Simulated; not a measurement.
# Sr2Co2Ge2H2, r2SCAN: a self-consistent calculation at fixed positions

Program: an electronic-structure code (development build), plane waves with its own PAW datasets. The cell is a known structure type with other elements put in, at an estimated volume. It was generated, and needn't be a real material.

## Input

Lengths are in Å, energies in eV and positions fractional. Keys for the starting density, mixing and convergence are left out.

```yaml
crystal:
  lattice:
    - [0.0, 7.12732863, 0.0]
    - [-2.05748311, 3.56366431, 4.94009352]
    - [2.05748311, 3.56366431, 4.94009352]
  atoms:
    - { symbol: Sr, position: [0.0, 0.0, 0.0] }
    - { symbol: Sr, position: [0.5, 0.5, 0.5] }
    - { symbol: Co, position: [0.396915, 0.269745, 0.269755] }
    - { symbol: Co, position: [0.896915, 0.769745, 0.769755] }
    - { symbol: Ge, position: [0.105785, 0.227555, 0.227545] }
    - { symbol: Ge, position: [0.605785, 0.727555, 0.727545] }
    - { symbol: H, position: [0.231515, 0.435145, 0.435155] }
    - { symbol: H, position: [0.731515, 0.935145, 0.935155] }
  symmetry: { detect: false, time_reversal: true }
kpoints:
  mp_grid: { grid: [3, 5, 5], shift: [0.5, 0.5, 0.5] }
magnetization:
  spin_polarized: true
scf:
  occupations: { method: fermi_dirac }
  lower_state_search: "off"
hamiltonian:
  pseudopotentials: { kind: paw }
  xc: r2scan
basis:
  ecutwfc: 500
```

## Result

- Free energy: -26013.5186 eV per cell, -3251.6898 eV per atom (its zero depends on the PAW datasets)
- Energy extrapolated to zero smearing: -26013.4524 eV per cell
- Valence electrons: 84
- k-points at the start of the run: 38
- Spin: collinear
- Total spin moment of the cell: about 0.0 μB

Electrons near each atom are the smooth valence density's integral over a sphere (radii in Å: Sr 1.40, Co 1.39, Ge 1.40, H 0.66). The spheres may overlap, only waves up to 11 Å⁻¹ are summed, and the values aren't ionic charges. The spin moments are the program's own, from other spheres that don't overlap.

| Atom | Electrons | Spin moment, μB |
|---|---|---|
| Sr 1 | 8.07 | 0.00 |
| Sr 2 | 8.07 | 0.00 |
| Co 3 | 16.64 | -1.30 |
| Co 4 | 16.64 | 1.30 |
| Ge 5 | 13.03 | -0.01 |
| Ge 6 | 13.03 | 0.01 |
| H 7 | 0.69 | 0.01 |
| H 8 | 0.69 | -0.01 |

Long-wave Fourier components of the smooth valence density, as its integral over the cell times exp(-iG·r), in electrons:

| h k l | d, Å | Re | Im |
|---|---|---|---|
| 0 1 1 | 4.940 | -36.9 | 2.00 |
| 1 1 0 | 3.564 | -13.9 | 6.65 |
| 1 0 1 | 3.564 | -13.9 | 6.65 |
| 2 1 1 | 3.564 | -13.9 | -6.67 |
| 1 0 -1 | 2.890 | 40.1 | -3.10 |
| 1 -1 0 | 2.890 | 40.1 | -3.10 |
| 1 2 1 | 2.890 | 18.6 | -4.93 |
| 1 1 2 | 2.890 | 18.6 | -4.93 |
| 2 0 0 | 2.890 | 18.6 | 4.96 |
| 2 2 2 | 2.890 | 40.1 | 3.12 |
| 0 2 2 | 2.470 | 40.9 | -0.23 |
| 0 1 -1 | 2.058 | 40.3 | 0.00 |
| 3 1 2 | 2.058 | 40.3 | -0.02 |
| 3 2 1 | 2.058 | 40.3 | -0.02 |

This state isn't known to be the ground state.
